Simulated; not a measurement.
# Cs2F6Ge, PBE: a self-consistent calculation at fixed positions

Program: an electronic-structure code (development build), plane waves with its own PAW datasets. The cell is a known structure type with other elements put in, at an estimated volume. It was generated, and needn't be a real material. It carries a charge of -1 e.

## Input

Lengths are in Å, energies in eV and positions fractional. Keys for the starting density, mixing and convergence are left out.

```yaml
crystal:
  lattice:
    - [5.983843, 0.0, 0.0]
    - [-2.991921, 5.182162, 0.0]
    - [0.0, 0.0, 4.924847]
  atoms:
    - { symbol: Cs, position: [0.3333, 0.6667, 0.695], spin: 0.1111 }
    - { symbol: Cs, position: [0.6667, 0.3333, 0.305], spin: 0.1111 }
    - { symbol: F, position: [0.144, 0.856, 0.213], spin: 0.1111 }
    - { symbol: F, position: [0.144, 0.288, 0.213], spin: 0.1111 }
    - { symbol: F, position: [0.712, 0.856, 0.213], spin: 0.1111 }
    - { symbol: F, position: [0.856, 0.144, 0.787], spin: 0.1111 }
    - { symbol: F, position: [0.288, 0.144, 0.787], spin: 0.1111 }
    - { symbol: F, position: [0.856, 0.712, 0.787], spin: 0.1111 }
    - { symbol: Ge, position: [0.0, 0.0, 0.0], spin: 0.1111 }
kpoints:
  mp_grid: { grid: [4, 4, 4], shift: [0.0, 0.0, 0.0] }
magnetization:
  spin_polarized: true
scf:
  occupations: { method: fermi_dirac, width: 0.041 }
hamiltonian:
  pseudopotentials: { kind: paw }
  xc: pbe
basis:
  ecutwfc: 420
total_charge: -1.0
```

## Result

- Free energy: -20484.7799 eV per cell, -2276.0867 eV per atom (its zero depends on the PAW datasets)
- Energy extrapolated to zero smearing: -20484.7691 eV per cell
- Valence electrons: 75
- k-points at the start of the run: 24
- Spin: collinear
- Total spin moment of the cell: about 0.3 μB

Electrons near each atom are the smooth valence density's integral over a sphere (radii in Å: Cs 1.40, F 0.96, Ge 1.40). The spheres may overlap, only waves up to 11 Å⁻¹ are summed, and the values aren't ionic charges. The spin moments are the program's own, from other spheres that don't overlap.

| Atom | Electrons | Spin moment, μB |
|---|---|---|
| Cs 1 | 6.78 | 0.01 |
| Cs 2 | 6.78 | 0.01 |
| F 3 | 6.77 | 0.02 |
| F 4 | 6.77 | 0.02 |
| F 5 | 6.77 | 0.02 |
| F 6 | 6.77 | 0.02 |
| F 7 | 6.77 | 0.02 |
| F 8 | 6.77 | 0.02 |
| Ge 9 | 15.19 | 0.05 |

Long-wave Fourier components of the smooth valence density, as the integral over the cell of the density times exp(-iG·r), in electrons:

| h k l | d, Å | Re | Im |
|---|---|---|---|
| 0 1 0 | 5.182 | 18.9 | 0.00 |
| 1 0 0 | 5.182 | 18.9 | 0.00 |
| 1 -1 0 | 5.182 | 18.9 | 0.00 |
| 0 0 1 | 4.925 | 16.7 | 0.00 |
| 0 1 1 | 3.570 | 14.8 | 0.00 |
| 0 1 -1 | 3.570 | 14.0 | 0.00 |
| 1 0 1 | 3.570 | 14.0 | 0.00 |
| 1 0 -1 | 3.570 | 14.8 | 0.00 |
| 1 -1 1 | 3.570 | 14.8 | 0.00 |
| 1 -1 -1 | 3.570 | 14.0 | 0.00 |
| 1 1 0 | 2.992 | 6.42 | 0.00 |
| 1 -2 0 | 2.992 | 6.42 | 0.00 |
| 2 -1 0 | 2.992 | 6.42 | 0.00 |
| 0 2 0 | 2.591 | -7.07 | 0.00 |

This state isn't known to be the ground state.
